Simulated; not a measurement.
# O2C5NF11, r2SCAN: a self-consistent calculation at fixed positions

Program: an electronic-structure code (development build), plane waves with its own PAW datasets. The system is an isolated atom, molecule or cluster in a periodic box.

## Input

Lengths are in Å, energies in eV and positions fractional. Keys for the starting density, mixing and convergence are left out.

```yaml
crystal:
  lattice:
    - [15.847089, 0.0, 0.0]
    - [0.0, 16.626441, 0.0]
    - [0.0, 0.0, 17.760433]
  atoms:
    - { symbol: O, position: [0.518855354, 0.455086984, 0.593699054] }
    - { symbol: C, position: [0.486373496, 0.392006256, 0.641264269] }
    - { symbol: C, position: [0.574342581, 0.427338628, 0.541865489] }
    - { symbol: "N", position: [0.561946016, 0.426639671, 0.470807088] }
    - { symbol: C, position: [0.491757895, 0.464098663, 0.436825209] }
    - { symbol: C, position: [0.494107071, 0.544106644, 0.432896233] }
    - { symbol: C, position: [0.428908293, 0.589704489, 0.393094358] }
    - { symbol: O, position: [0.483315103, 0.429981048, 0.359908266] }
    - { symbol: F, position: [0.55130063, 0.349204912, 0.675405708] }
    - { symbol: F, position: [0.449277115, 0.334487334, 0.582313627] }
    - { symbol: F, position: [0.427663491, 0.425180585, 0.686869467] }
    - { symbol: F, position: [0.649062754, 0.401114828, 0.56761728] }
    - { symbol: F, position: [0.418421556, 0.439376057, 0.477916271] }
    - { symbol: F, position: [0.559671856, 0.572548865, 0.40442268] }
    - { symbol: F, position: [0.499211697, 0.574398543, 0.501322405] }
    - { symbol: F, position: [0.420288412, 0.665512666, 0.400564137] }
    - { symbol: F, position: [0.350937246, 0.559537764, 0.412832964] }
    - { symbol: F, position: [0.440057621, 0.574877819, 0.313130533] }
    - { symbol: F, position: [0.40857221, 0.427356923, 0.343302679] }
kpoints:
  mp_grid: { grid: [1, 1, 1], shift: [0.0, 0.0, 0.0] }
magnetization:
  spin_polarized: false
scf:
  occupations: { method: fermi_dirac }
  lower_state_search: "off"
hamiltonian:
  pseudopotentials: { kind: paw }
  xc: r2scan
basis:
  ecutwfc: 500
```

## Result

- Free energy: -11670.6360 eV per cell, -614.2440 eV per atom (its zero depends on the PAW datasets)
- Energy extrapolated to zero smearing: -11670.6360 eV per cell
- Valence electrons: 114
- k-points at the start of the run: 1
- Spin: not polarised

Electrons near each atom are the smooth valence density's integral over a sphere (radii in Å: O 0.95, C 1.06, N 1.02, F 0.96). The spheres may overlap, only waves up to 11 Å⁻¹ are summed, and the values aren't ionic charges.

| Atom | Electrons |
|---|---|
| O 1 | 6.02 |
| C 2 | 5.05 |
| C 3 | 5.44 |
| N 4 | 5.53 |
| C 5 | 5.27 |
| C 6 | 6.40 |
| C 7 | 5.67 |
| O 8 | 6.24 |
| F 9 | 6.80 |
| F 10 | 6.70 |
| F 11 | 6.82 |
| F 12 | 6.84 |
| F 13 | 6.80 |
| F 14 | 7.03 |
| F 15 | 6.95 |
| F 16 | 6.94 |
| F 17 | 6.85 |
| F 18 | 6.78 |
| F 19 | 7.12 |

Long-wave Fourier components of the smooth valence density, as its integral over the cell times exp(-iG·r), in electrons:

| h k l | d, Å | Re | Im |
|---|---|---|---|
| 0 0 1 | 17.760 | -85.9 | -9.65 |
| 0 1 0 | 16.626 | -93.5 | -14.9 |
| 1 0 0 | 15.847 | -100 | -12.3 |
| 0 1 1 | 12.138 | 91.9 | 20.4 |
| 0 1 -1 | 12.138 | 49.7 | -1.41 |
| 1 0 1 | 11.824 | 63.6 | 14.8 |
| 1 0 -1 | 11.824 | 86.6 | -0.92 |
| 1 1 0 | 11.471 | 88.0 | 23.3 |
| 1 -1 0 | 11.471 | 76.1 | -3.24 |
| 1 1 1 | 9.636 | -76.1 | -24.0 |
| 1 1 -1 | 9.636 | -57.6 | -3.17 |
| 1 -1 1 | 9.636 | -29.1 | -4.99 |
| 1 -1 -1 | 9.636 | -84.5 | 10.9 |
| 0 0 2 | 8.880 | 26.6 | 16.0 |

This state isn't known to be the ground state.
